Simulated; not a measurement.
# Mg4Li4N4, a composed functional: a self-consistent calculation at fixed positions

Program: an electronic-structure code (development build), plane waves with its own PAW datasets. The cell is strained, with displaced atoms. It was generated, and needn't be a real material.

## Input

Lengths are in Å, energies in eV and positions fractional. Keys for the starting density, mixing and convergence are left out.

```yaml
crystal:
  lattice:
    - [7.038963, 0.010792, 0.027682]
    - [0.005287, 3.516609, -0.009827]
    - [0.01939, -0.014051, 4.90713]
  atoms:
    - { symbol: Mg, position: [0.163332, 0.280872, 0.034582] }
    - { symbol: Mg, position: [0.351408, 0.749413, 0.503451] }
    - { symbol: Mg, position: [0.653653, 0.273259, 0.475241] }
    - { symbol: Mg, position: [0.873277, 0.761369, 0.956363] }
    - { symbol: Li, position: [0.077274, 0.247385, 0.537598] }
    - { symbol: Li, position: [0.406986, 0.74147, 0.020572] }
    - { symbol: Li, position: [0.611505, 0.238729, 0.959267] }
    - { symbol: Li, position: [0.908, 0.793459, 0.487486] }
    - { symbol: "N", position: [0.365552, 0.251695, 0.272095] }
    - { symbol: "N", position: [0.119959, 0.740524, 0.769907] }
    - { symbol: "N", position: [0.86605, 0.286977, 0.21228] }
    - { symbol: "N", position: [0.62354, 0.689073, 0.732733] }
kpoints:
  mp_grid: { grid: [3, 5, 4], shift: [0.0, 0.5, 0.5] }
magnetization:
  spin_polarized: false
scf:
  occupations: { method: fermi_dirac }
  lower_state_search: "off"
hamiltonian:
  pseudopotentials: { kind: paw }
  xc: { exchange: b88, correlation: lda }
basis:
  ecutwfc: 420
```

## Result

- Free energy: -10157.2161 eV per cell, -846.4347 eV per atom (its zero depends on the PAW datasets)
- Energy extrapolated to zero smearing: -10157.2161 eV per cell
- Valence electrons: 72
- k-points at the start of the run: 30
- Spin: not polarised

Electrons near each atom are the smooth valence density's integral over a sphere (radii in Å: Mg 1.40, Li 1.40, N 1.02). The spheres may overlap, only waves up to 11 Å⁻¹ are summed, and the values aren't ionic charges.

| Atom | Electrons |
|---|---|
| Mg 1 | 9.83 |
| Mg 2 | 9.61 |
| Mg 3 | 9.77 |
| Mg 4 | 9.79 |
| Li 5 | 3.38 |
| Li 6 | 3.38 |
| Li 7 | 3.51 |
| Li 8 | 3.38 |
| N 9 | 5.00 |
| N 10 | 4.98 |
| N 11 | 4.94 |
| N 12 | 4.95 |

Long-wave Fourier components of the smooth valence density, as the integral over the cell of the density times exp(-iG·r), in electrons:

| h k l | d, Å | Re | Im |
|---|---|---|---|
| 1 0 0 | 7.039 | 0.90 | -0.57 |
| 0 0 1 | 4.907 | 0.10 | 0.10 |
| 1 0 1 | 4.040 | 11.2 | 0.69 |
| 1 0 -1 | 4.011 | 15.5 | -2.18 |
| 2 0 0 | 3.519 | -6.07 | 1.01 |
| 0 1 0 | 3.517 | -4.24 | -0.06 |
| 1 1 0 | 3.150 | 1.89 | 0.84 |
| 1 -1 0 | 3.142 | 0.12 | -1.53 |
| 2 0 1 | 2.871 | 11.2 | 2.75 |
| 0 1 -1 | 2.866 | 16.5 | -0.18 |
| 0 1 1 | 2.851 | -17.2 | -0.42 |
| 2 0 -1 | 2.849 | -10.2 | -1.83 |
| 1 -1 1 | 2.656 | 16.0 | 2.72 |
| 1 1 -1 | 2.652 | -16.1 | 2.45 |

This state isn't known to be the ground state.
